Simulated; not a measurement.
# CH4, BLYP: a self-consistent calculation at fixed positions

Program: an electronic-structure code (development build), plane waves with its own PAW datasets. The system is an isolated atom, molecule or cluster in a periodic box.

## Input

Lengths are in Å, energies in eV and positions fractional. Keys for the starting density, mixing and convergence are left out.

```yaml
crystal:
  lattice:
    - [10.790978, 0.0, 0.0]
    - [0.0, 10.732212, 0.0]
    - [0.0, 0.0, 10.748665]
  atoms:
    - { symbol: C, position: [0.505787643, 0.491864075, 0.500396983] }
    - { symbol: H, position: [0.527973043, 0.57705301, 0.472250221] }
    - { symbol: H, position: [0.579356301, 0.473029411, 0.577700418] }
    - { symbol: H, position: [0.529534033, 0.42294699, 0.422299582] }
    - { symbol: H, position: [0.420643699, 0.479906764, 0.539119345] }
kpoints:
  mp_grid: { grid: [1, 1, 1], shift: [0.0, 0.0, 0.0] }
magnetization:
  spin_polarized: false
scf:
  occupations: { method: fermi_dirac }
  lower_state_search: "off"
hamiltonian:
  pseudopotentials: { kind: paw }
  xc: blyp
basis:
  ecutwfc: 420
```

## Result

- Free energy: -316.2746 eV per cell, -63.2549 eV per atom (its zero depends on the PAW datasets)
- Energy extrapolated to zero smearing: -316.2746 eV per cell
- Valence electrons: 8
- k-points at the start of the run: 1
- Spin: not polarised

Electrons near each atom are the smooth valence density's integral over a sphere (radii in Å: C 1.06, H 0.66). The spheres may overlap, only waves up to 11 Å⁻¹ are summed, and the values aren't ionic charges.

| Atom | Electrons |
|---|---|
| C 1 | 4.64 |
| H 2 | 1.01 |
| H 3 | 0.79 |
| H 4 | 0.81 |
| H 5 | 0.97 |

Long-wave Fourier components of the smooth valence density, as its integral over the cell times exp(-iG·r), in electrons:

| h k l | d, Å | Re | Im |
|---|---|---|---|
| 1 0 0 | 10.791 | -7.44 | 0.48 |
| 0 0 1 | 10.749 | -7.43 | 0.08 |
| 0 1 0 | 10.732 | -7.46 | -0.49 |
| 1 0 1 | 7.615 | 6.92 | -0.42 |
| 1 0 -1 | 7.615 | 6.94 | -0.40 |
| 1 1 0 | 7.609 | 6.97 | 0.01 |
| 1 -1 0 | 7.609 | 6.90 | -0.86 |
| 0 1 1 | 7.595 | 6.92 | 0.28 |
| 0 1 -1 | 7.595 | 6.96 | 0.53 |
| 1 1 1 | 6.211 | -6.44 | 0.06 |
| 1 1 -1 | 6.211 | -6.53 | -0.06 |
| 1 -1 1 | 6.211 | -6.46 | 0.78 |
| 1 -1 -1 | 6.211 | -6.42 | 0.66 |
| 2 0 0 | 5.396 | 6.01 | -0.85 |

This state isn't known to be the ground state.
